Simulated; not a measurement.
# RbO2Pr, r2SCAN with spin-orbit coupling: a self-consistent calculation at fixed positions

Program: an electronic-structure code (development build), plane waves with its own PAW datasets. The cell is a known structure type with other elements put in, at an estimated volume. It was generated, and needn't be a real material.

## Input

Lengths are in Å, energies in eV and positions fractional. Keys for the starting density, mixing and convergence are left out.

```yaml
crystal:
  lattice:
    - [3.561404, 0.0, 0.0]
    - [-1.780702, 3.084268, 0.0]
    - [-1.780702, 1.028089, 6.617938]
  atoms:
    - { symbol: Rb, position: [0.0, 0.0, 0.0] }
    - { symbol: O, position: [0.223, 0.777, 0.669] }
    - { symbol: O, position: [0.777, 0.223, 0.331] }
    - { symbol: Pr, position: [0.5, 0.5, 0.5], spin: 2, spin_axis: [-0.25696, 0.14835, 0.95497] }
kpoints:
  mp_grid: { grid: [6, 6, 3], shift: [0.0, 0.0, 0.0] }
magnetization:
  noncollinear: true
  spin_orbit: true
scf:
  occupations: { method: fermi_dirac }
hamiltonian:
  pseudopotentials: { kind: paw_fr }
  xc: r2scan
basis:
  ecutwfc: 500
```

## Result

- Free energy: -11350.4663 eV per cell, -2837.6166 eV per atom (its zero depends on the PAW datasets)
- Energy extrapolated to zero smearing: -11350.4621 eV per cell
- Valence electrons: 34
- k-points at the start of the run: 56
- Spin: spinor wavefunctions
- Total spin moment of the cell: about (-0.5, 0.3, 1.9) μB

Electrons near each atom are the smooth valence density's integral over a sphere (radii in Å: Rb 1.40, O 0.95, Pr 1.40). The spheres may overlap, only waves up to 11 Å⁻¹ are summed, and the values aren't ionic charges. The spin moments are the program's own, under a smooth weight round each atom that overlaps its neighbours', so an atom can show some of a neighbour's spin and they needn't add up to the total.

| Atom | Electrons | Spin moment (x, y, z), μB |
|---|---|---|
| Rb 1 | 7.50 | 0.00, 0.00, 0.00 |
| O 2 | 5.71 | -0.01, 0.00, 0.02 |
| O 3 | 5.71 | -0.01, 0.00, 0.02 |
| Pr 4 | 10.62 | -0.47, 0.27, 1.75 |

Long-wave Fourier components of the smooth valence density, as its integral over the cell times exp(-iG·r), in electrons:

| h k l | d, Å | Re | Im |
|---|---|---|---|
| 0 0 1 | 6.618 | -8.96 | 0.00 |
| 0 0 2 | 3.309 | 5.88 | 0.00 |
| 0 1 0 | 3.048 | 0.05 | 0.00 |
| 1 0 0 | 3.048 | 0.05 | 0.00 |
| 1 -1 -1 | 3.048 | 0.05 | 0.00 |
| 0 1 1 | 2.945 | 1.01 | 0.00 |
| 1 0 -1 | 2.945 | 1.01 | 0.00 |
| 1 -1 0 | 2.945 | 1.04 | 0.00 |
| 0 1 -1 | 2.620 | 14.6 | 0.00 |
| 1 0 1 | 2.620 | 14.6 | 0.00 |
| 1 -1 -2 | 2.620 | 14.6 | 0.00 |
| 0 1 2 | 2.436 | 4.73 | 0.00 |
| 1 0 -2 | 2.436 | 4.73 | 0.00 |
| 1 -1 1 | 2.436 | 4.69 | 0.00 |

This state isn't known to be the ground state. An open f shell has many self-consistent states, and a run often ends in a higher one.
